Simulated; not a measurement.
# F6YV, LDA with spin-orbit coupling: a self-consistent calculation at fixed positions

Program: an electronic-structure code (development build), plane waves with its own PAW datasets. The cell is a known structure type with other elements put in, then strained and with its atoms displaced. It was generated, and needn't be a real material.

## Input

Lengths are in Å, energies in eV and positions fractional. Keys for the starting density, mixing and convergence are left out.

```yaml
crystal:
  lattice:
    - [0.078814, 4.143612, 4.112246]
    - [4.176578, 0.017071, 4.173989]
    - [4.119433, 4.148209, 0.074216]
  atoms:
    - { symbol: F, position: [0.275071, 0.759594, 0.21747] }
    - { symbol: F, position: [0.2387, 0.726125, 0.751178] }
    - { symbol: F, position: [0.733404, 0.247424, 0.768054] }
    - { symbol: F, position: [0.712203, 0.256351, 0.246402] }
    - { symbol: F, position: [0.254075, 0.246694, 0.749579] }
    - { symbol: F, position: [0.761312, 0.753855, 0.217889] }
    - { symbol: "Y", position: [0.972143, 0.009746, 0.006987] }
    - { symbol: V, position: [0.508652, 0.495051, 0.48542], spin: 2, spin_axis: [0.70458, 0.70951, 0.01269] }
kpoints:
  mp_grid: { grid: [4, 4, 4], shift: [0.5, 0.5, 0.5] }
magnetization:
  noncollinear: true
  spin_orbit: true
scf:
  occupations: { method: fermi_dirac }
hamiltonian:
  pseudopotentials: { kind: paw_fr }
  xc: lda
basis:
  ecutwfc: 420
```

## Result

- Free energy: -11378.3500 eV per cell, -1422.2937 eV per atom (its zero depends on the PAW datasets)
- Energy extrapolated to zero smearing: -11378.2605 eV per cell
- Valence electrons: 66
- k-points at the start of the run: 64
- Spin: spinor wavefunctions
- Total spin moment of the cell: about (1.9, 0.6, -0.1) μB

Electrons near each atom are the smooth valence density's integral over a sphere (radii in Å: F 0.96, Y 1.40, V 1.40). The spheres may overlap, only waves up to 11 Å⁻¹ are summed, and the values aren't ionic charges. The spin moments are the program's own, under a smooth weight round each atom that overlaps its neighbours', so an atom can show some of a neighbour's spin and they needn't add up to the total.

| Atom | Electrons | Spin moment (x, y, z), μB |
|---|---|---|
| F 1 | 6.69 | 0.06, 0.02, 0.00 |
| F 2 | 6.67 | 0.06, 0.02, 0.00 |
| F 3 | 6.73 | 0.06, 0.02, 0.00 |
| F 4 | 6.75 | 0.09, 0.03, -0.01 |
| F 5 | 6.69 | 0.06, 0.02, 0.00 |
| F 6 | 6.75 | 0.06, 0.02, 0.00 |
| Y 7 | 9.60 | 0.00, 0.00, 0.00 |
| V 8 | 12.08 | 1.62, 0.53, -0.09 |

Long-wave Fourier components of the smooth valence density, as its integral over the cell times exp(-iG·r), in electrons:

| h k l | d, Å | Re | Im |
|---|---|---|---|
| 1 1 1 | 4.820 | -3.41 | -0.20 |
| 0 1 0 | 4.793 | -3.07 | -0.83 |
| 0 0 1 | 4.705 | 0.94 | -0.98 |
| 1 0 0 | 4.697 | -5.18 | 1.63 |
| 1 0 1 | 4.137 | 28.7 | 3.72 |
| 0 1 1 | 4.107 | 28.8 | 1.20 |
| 1 1 0 | 4.104 | 28.5 | 3.19 |
| 1 2 1 | 2.952 | 2.78 | -2.90 |
| 1 1 2 | 2.922 | 2.40 | 0.19 |
| 2 1 1 | 2.918 | 1.49 | 5.56 |
| 0 1 -1 | 2.910 | 2.59 | 1.76 |
| 1 -1 0 | 2.907 | 2.39 | -0.96 |
| 1 0 -1 | 2.856 | 1.91 | -0.73 |
| 1 2 2 | 2.505 | -2.20 | -1.45 |

This state isn't known to be the ground state.
